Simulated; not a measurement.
# YbOsGa5, a composed functional: a self-consistent calculation at fixed positions

Program: an electronic-structure code (development build), plane waves with its own PAW datasets. The cell is a known structure type with other elements put in, then strained and with its atoms displaced. It was generated, and needn't be a real material.

## Input

Lengths are in Å, energies in eV and positions fractional. Keys for the starting density, mixing and convergence are left out.

```yaml
crystal:
  lattice:
    - [4.196591, 0.006924, 0.158297]
    - [0.006924, 4.30907, -0.016458]
    - [0.254143, -0.026424, 7.022204]
  atoms:
    - { symbol: Yb, position: [0.991877, 0.997766, 0.015228] }
    - { symbol: Os, position: [0.997796, 0.003926, 0.504228] }
    - { symbol: Ga, position: [0.472208, 0.497503, 0.993109] }
    - { symbol: Ga, position: [0.506295, 0.019741, 0.297308] }
    - { symbol: Ga, position: [0.998374, 0.512604, 0.293251] }
    - { symbol: Ga, position: [0.505973, 0.996152, 0.695013] }
    - { symbol: Ga, position: [0.007523, 0.505945, 0.690853] }
kpoints:
  mp_grid: { grid: [4, 4, 3], shift: [0.0, 0.0, 0.0] }
magnetization:
  spin_polarized: false
scf:
  occupations: { method: tetrahedron }
  lower_state_search: "off"
hamiltonian:
  pseudopotentials: { kind: paw }
  xc: { exchange: { rpbe: 0.28, b88: 0.72 }, correlation: pbe }
basis:
  ecutwfc: 420
```

## Result

- Free energy: -44198.5171 eV per cell, -6314.0739 eV per atom (its zero depends on the PAW datasets)
- Valence electrons: 105
- k-points at the start of the run: 26
- Spin: not polarised

Electrons near each atom are the smooth valence density's integral over a sphere (radii in Å: Yb 1.40, Os 1.40, Ga 1.40). The spheres may overlap, only waves up to 11 Å⁻¹ are summed, and the values aren't ionic charges.

| Atom | Electrons |
|---|---|
| Yb 1 | 22.20 |
| Os 2 | 15.17 |
| Ga 3 | 12.01 |
| Ga 4 | 12.21 |
| Ga 5 | 12.13 |
| Ga 6 | 12.23 |
| Ga 7 | 12.13 |

Long-wave Fourier components of the smooth valence density, as its integral over the cell times exp(-iG·r), in electrons:

| h k l | d, Å | Re | Im |
|---|---|---|---|
| 0 0 1 | 7.008 | 4.45 | -1.78 |
| 0 1 0 | 4.309 | 20.9 | -0.01 |
| 1 0 0 | 4.188 | 20.8 | -0.26 |
| 1 0 1 | 3.718 | -1.97 | -3.15 |
| 0 1 -1 | 3.683 | -1.82 | 1.99 |
| 0 1 1 | 3.658 | -3.70 | -1.38 |
| 0 0 2 | 3.504 | 6.65 | -5.50 |
| 1 0 -1 | 3.483 | -3.15 | 0.97 |
| 1 1 0 | 3.009 | -1.75 | 5.71 |
| 1 -1 0 | 2.998 | -1.80 | 1.47 |
| 1 -1 1 | 2.816 | 24.8 | 1.31 |
| 1 1 1 | 2.814 | 27.9 | 1.29 |
| 1 0 2 | 2.791 | 15.2 | -5.84 |
| 0 1 -2 | 2.729 | 14.0 | 3.24 |

This state isn't known to be the ground state.
